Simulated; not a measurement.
# Ge2Li4B, r2SCAN: a self-consistent calculation at fixed positions

Program: an electronic-structure code (development build), plane waves with its own PAW datasets. The cell is a crystal's, with a point defect. It was generated, and needn't be a real material.

## Input

Lengths are in Å, energies in eV and positions fractional. Keys for the starting density, mixing and convergence are left out.

```yaml
crystal:
  lattice:
    - [4.454436, -0.07584, -0.024678]
    - [-2.292897, 3.919191, -0.044239]
    - [-2.282898, 1.242233, 6.163193]
  atoms:
    - { symbol: Ge, position: [0.384818, 0.520869, 0.198793] }
    - { symbol: Ge, position: [0.244772, 0.77079, 0.790724] }
    - { symbol: Li, position: [0.089455, 0.833127, 0.358825] }
    - { symbol: Li, position: [0.867647, 0.131121, 0.516216] }
    - { symbol: B, position: [0.669496, 0.322633, 0.061086] }
    - { symbol: Li, position: [0.950809, 0.013299, 0.017246] }
    - { symbol: Li, position: [0.461883, 0.444149, 0.659713] }
kpoints:
  mp_grid: { grid: [5, 5, 3], shift: [0.0, 0.0, 0.5] }
magnetization:
  spin_polarized: false
scf:
  occupations: { method: methfessel_paxton, width: 0.0376 }
  lower_state_search: "off"
hamiltonian:
  pseudopotentials: { kind: paw }
  xc: r2scan
basis:
  ecutwfc: 500
```

## Result

- Free energy: -9580.9759 eV per cell, -1368.7108 eV per atom (its zero depends on the PAW datasets)
- Energy extrapolated to zero smearing: -9580.9758 eV per cell
- Valence electrons: 43
- k-points at the start of the run: 38
- Spin: not polarised

Electrons near each atom are the smooth valence density's integral over a sphere (radii in Å: Ge 1.40, Li 1.40, B 1.15). The spheres may overlap, only waves up to 11 Å⁻¹ are summed, and the values aren't ionic charges.

| Atom | Electrons |
|---|---|
| Ge 1 | 12.93 |
| Ge 2 | 12.85 |
| Li 3 | 2.79 |
| Li 4 | 2.59 |
| B 5 | 2.21 |
| Li 6 | 2.90 |
| Li 7 | 2.83 |

Long-wave Fourier components of the smooth valence density, as its integral over the cell times exp(-iG·r), in electrons:

| h k l | d, Å | Re | Im |
|---|---|---|---|
| 0 0 1 | 6.167 | 6.56 | -0.48 |
| 1 -1 -1 | 3.831 | -7.87 | 16.3 |
| 0 1 0 | 3.818 | -7.62 | 10.0 |
| 1 0 0 | 3.710 | -5.51 | -15.8 |
| 1 -1 0 | 3.615 | -0.77 | 5.43 |
| 1 0 -1 | 3.550 | -6.22 | -8.50 |
| 0 1 1 | 3.540 | -9.86 | 11.3 |
| 0 0 2 | 3.084 | -13.2 | -2.65 |
| 0 1 -1 | 3.016 | 4.39 | -6.13 |
| 1 -1 -2 | 2.984 | -3.15 | 7.68 |
| 1 0 1 | 2.904 | 0.93 | 1.26 |
| 1 -1 1 | 2.697 | 6.33 | -11.6 |
| 1 0 -2 | 2.686 | 5.64 | 8.52 |
| 0 1 2 | 2.639 | 2.56 | -2.84 |

This state isn't known to be the ground state.
